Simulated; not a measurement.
# Cs2N2O6, r2SCAN: a self-consistent calculation at fixed positions

Program: an electronic-structure code (development build), plane waves with its own PAW datasets. The cell is strained, with displaced atoms. It was generated, and needn't be a real material.

## Input

Lengths are in Å, energies in eV and positions fractional. Keys for the starting density, mixing and convergence are left out.

```yaml
crystal:
  lattice:
    - [5.736876, -0.008163, 0.003832]
    - [-0.007192, 5.019643, -0.000597]
    - [0.003268, -0.000578, 4.87252]
  atoms:
    - { symbol: Cs, position: [0.017815, 0.507044, 0.584515] }
    - { symbol: Cs, position: [0.497509, 0.969539, 0.411829] }
    - { symbol: "N", position: [0.015135, 0.993093, 0.011163] }
    - { symbol: "N", position: [0.497012, 0.52468, 0.990506] }
    - { symbol: O, position: [0.203141, 0.986449, 0.876421] }
    - { symbol: O, position: [0.790798, 0.007437, 0.862297] }
    - { symbol: O, position: [0.688247, 0.506102, 0.126397] }
    - { symbol: O, position: [0.306771, 0.496747, 0.122102] }
    - { symbol: O, position: [0.998112, 0.990735, 0.251107] }
    - { symbol: O, position: [0.529961, 0.508479, 0.772467] }
kpoints:
  mp_grid: { grid: [3, 4, 4], shift: [0.0, 0.0, 0.0] }
magnetization:
  spin_polarized: false
scf:
  occupations: { method: fermi_dirac }
  lower_state_search: "off"
hamiltonian:
  pseudopotentials: { kind: paw }
  xc: r2scan
basis:
  ecutwfc: 500
```

## Result

- Free energy: -15544.7147 eV per cell, -1554.4715 eV per atom (its zero depends on the PAW datasets)
- Energy extrapolated to zero smearing: -15544.7147 eV per cell
- Valence electrons: 64
- k-points at the start of the run: 26
- Spin: not polarised

Electrons near each atom are the smooth valence density's integral over a sphere (radii in Å: Cs 1.40, N 1.02, O 0.95). The spheres may overlap, only waves up to 11 Å⁻¹ are summed, and the values aren't ionic charges.

| Atom | Electrons |
|---|---|
| Cs 1 | 6.75 |
| Cs 2 | 6.76 |
| N 3 | 6.47 |
| N 4 | 7.36 |
| O 5 | 5.97 |
| O 6 | 5.64 |
| O 7 | 5.98 |
| O 8 | 5.99 |
| O 9 | 6.17 |
| O 10 | 6.46 |

Long-wave Fourier components of the smooth valence density, as the integral over the cell of the density times exp(-iG·r), in electrons:

| h k l | d, Å | Re | Im |
|---|---|---|---|
| 1 0 0 | 5.737 | -0.99 | -0.08 |
| 0 1 0 | 5.020 | -0.13 | 3.07 |
| 0 0 1 | 4.872 | 13.7 | 0.05 |
| 1 -1 0 | 3.783 | 14.0 | 0.41 |
| 1 1 0 | 3.772 | 14.7 | -1.52 |
| 1 0 1 | 3.716 | -2.41 | -1.22 |
| 1 0 -1 | 3.711 | -0.48 | 1.02 |
| 0 1 -1 | 3.497 | -1.17 | 0.21 |
| 0 1 1 | 3.496 | -0.62 | -0.02 |
| 1 -1 1 | 2.990 | 15.1 | -1.86 |
| 1 -1 -1 | 2.987 | 14.7 | 0.40 |
| 1 1 1 | 2.984 | 15.7 | -0.72 |
| 1 1 -1 | 2.982 | 14.9 | -0.58 |
| 2 0 0 | 2.868 | 5.17 | -2.85 |

This state isn't known to be the ground state.
